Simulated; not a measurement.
# Zr2Si2Ir3Nb, a composed functional +U: a self-consistent calculation at fixed positions

Program: an electronic-structure code (development build), plane waves with its own PAW datasets. The cell is a stack of two films. It was generated, and needn't be a real material.

## Input

Lengths are in Å, energies in eV and positions fractional. Keys for the starting density, mixing and convergence are left out.

```yaml
crystal:
  lattice:
    - [3.666856, -4.0e-05, -0.120261]
    - [-4.0e-05, 3.763177, 0.017065]
    - [-0.306391, 0.043386, 9.57815]
  atoms:
    - { symbol: Zr, position: [0.114089, 0.773159, 0.090596] }
    - { symbol: Zr, position: [0.585423, 0.769106, 0.391085] }
    - { symbol: Si, position: [0.176842, 0.276552, 0.312162] }
    - { symbol: Si, position: [0.590253, 0.308088, 0.175058] }
    - { symbol: Ir, position: [0.119294, 0.21671, 0.860121], spin: 1.0 }
    - { symbol: Ir, position: [0.127691, 0.737047, 0.652194], spin: 1.0 }
    - { symbol: Ir, position: [0.614287, 0.731363, 0.863395], spin: 1.0 }
    - { symbol: Nb, position: [0.622766, 0.212729, 0.657975], spin: 1.0 }
kpoints:
  mp_grid: { grid: [5, 5, 2], shift: [0.0, 0.5, 0.0] }
magnetization:
  spin_polarized: true
scf:
  occupations: { method: fermi_dirac }
hamiltonian:
  pseudopotentials: { kind: paw }
  xc: { exchange: r2scan, correlation: pbesol }
  hubbard:
    projectors: all-electron-ortho-atomic
    sites:
      - { species: Ir, l: d, u_eff: 0.83 }
      - { species: Nb, l: d, u_eff: 2.81 }
basis:
  ecutwfc: 500
```

## Result

- Free energy: -50139.4203 eV per cell, -6267.4275 eV per atom (its zero depends on the PAW datasets)
- Energy extrapolated to zero smearing: -50139.3397 eV per cell
- Valence electrons: 96
- k-points at the start of the run: 26
- Spin: collinear, with every site's spin moment under 0.01 μB

Electrons near each atom are the smooth valence density's integral over a sphere (radii in Å: Zr 1.40, Si 1.40, Ir 1.40, Nb 1.40). The spheres may overlap, only waves up to 11 Å⁻¹ are summed, and the values aren't ionic charges.

| Atom | Electrons |
|---|---|
| Zr 1 | 10.19 |
| Zr 2 | 10.20 |
| Si 3 | 4.05 |
| Si 4 | 3.99 |
| Ir 5 | 16.37 |
| Ir 6 | 16.35 |
| Ir 7 | 16.36 |
| Nb 8 | 11.59 |

Long-wave Fourier components of the smooth valence density, as its integral over the cell times exp(-iG·r), in electrons:

| h k l | d, Å | Re | Im |
|---|---|---|---|
| 0 0 1 | 9.563 | 5.89 | 28.4 |
| 0 0 2 | 4.781 | -10.7 | 5.51 |
| 0 1 0 | 3.763 | 3.08 | 15.3 |
| 1 0 0 | 3.661 | 0.58 | -4.86 |
| 0 1 1 | 3.513 | 2.65 | -0.46 |
| 1 0 -1 | 3.495 | 4.80 | -7.16 |
| 0 1 -1 | 3.491 | -2.19 | -3.13 |
| 1 0 1 | 3.348 | 7.62 | -0.55 |
| 0 0 3 | 3.188 | 1.14 | 3.72 |
| 1 0 -2 | 3.002 | 8.14 | 10.5 |
| 0 1 2 | 2.970 | 3.03 | 5.03 |
| 0 1 -2 | 2.944 | -2.41 | 4.31 |
| 1 0 2 | 2.820 | -6.74 | -9.64 |
| 1 1 0 | 2.625 | -0.09 | -3.63 |

This state isn't known to be the ground state.
